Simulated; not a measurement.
# Au2InYb, r2SCAN: a self-consistent calculation at fixed positions

Program: an electronic-structure code (development build), plane waves with its own PAW datasets. The cell matches entry 1510437 of the Crystallography Open Database, at 0.983 times its volume per atom.

## Input

Lengths are in Å, energies in eV and positions fractional. Keys for the starting density, mixing and convergence are left out.

```yaml
crystal:
  lattice:
    - [0.0, 3.410447, 3.410447]
    - [3.410447, 0.0, 3.410447]
    - [3.410447, 3.410447, 0.0]
  atoms:
    - { symbol: Au, position: [0.25, 0.25, 0.25] }
    - { symbol: Au, position: [0.75, 0.75, 0.75] }
    - { symbol: In, position: [0.0, 0.0, 0.0] }
    - { symbol: Yb, position: [0.5, 0.5, 0.5] }
kpoints:
  mp_grid: { grid: [5, 5, 5], shift: [0.0, 0.0, 0.0] }
magnetization:
  spin_polarized: false
scf:
  occupations: { method: fermi_dirac }
  lower_state_search: "off"
hamiltonian:
  pseudopotentials: { kind: paw }
  xc: r2scan
basis:
  ecutwfc: 500
```

## Result

- Free energy: -45747.5181 eV per cell, -11436.8795 eV per atom (its zero depends on the PAW datasets)
- Energy extrapolated to zero smearing: -45747.4525 eV per cell
- Valence electrons: 75
- k-points at the start of the run: 10
- Spin: not polarised

Electrons near each atom are the smooth valence density's integral over a sphere (radii in Å: Au 1.40, In 1.40, Yb 1.40). The spheres may overlap, only waves up to 11 Å⁻¹ are summed, and the values aren't ionic charges.

| Atom | Electrons |
|---|---|
| Au 1 | 17.96 |
| Au 2 | 17.96 |
| In 3 | 11.50 |
| Yb 4 | 22.15 |

Long-wave Fourier components of the smooth valence density, as the integral over the cell of the density times exp(-iG·r), in electrons:

| h k l | d, Å | Re | Im |
|---|---|---|---|
| 0 0 1 | 3.938 | -9.59 | 0.00 |
| 0 1 0 | 3.938 | -9.59 | 0.00 |
| 1 0 0 | 3.938 | -9.59 | 0.00 |
| 1 1 1 | 3.938 | -9.59 | 0.00 |
| 0 1 1 | 3.410 | -0.03 | 0.00 |
| 1 0 1 | 3.410 | -0.03 | 0.00 |
| 1 1 0 | 3.410 | -0.03 | 0.00 |
| 0 1 -1 | 2.412 | 38.8 | 0.00 |
| 1 0 -1 | 2.412 | 38.8 | 0.00 |
| 1 1 2 | 2.412 | 38.8 | 0.00 |
| 1 2 1 | 2.412 | 38.8 | 0.00 |
| 1 -1 0 | 2.412 | 38.8 | 0.00 |
| 2 1 1 | 2.412 | 38.8 | 0.00 |
| 0 1 2 | 2.057 | -7.33 | 0.00 |

This state isn't known to be the ground state.
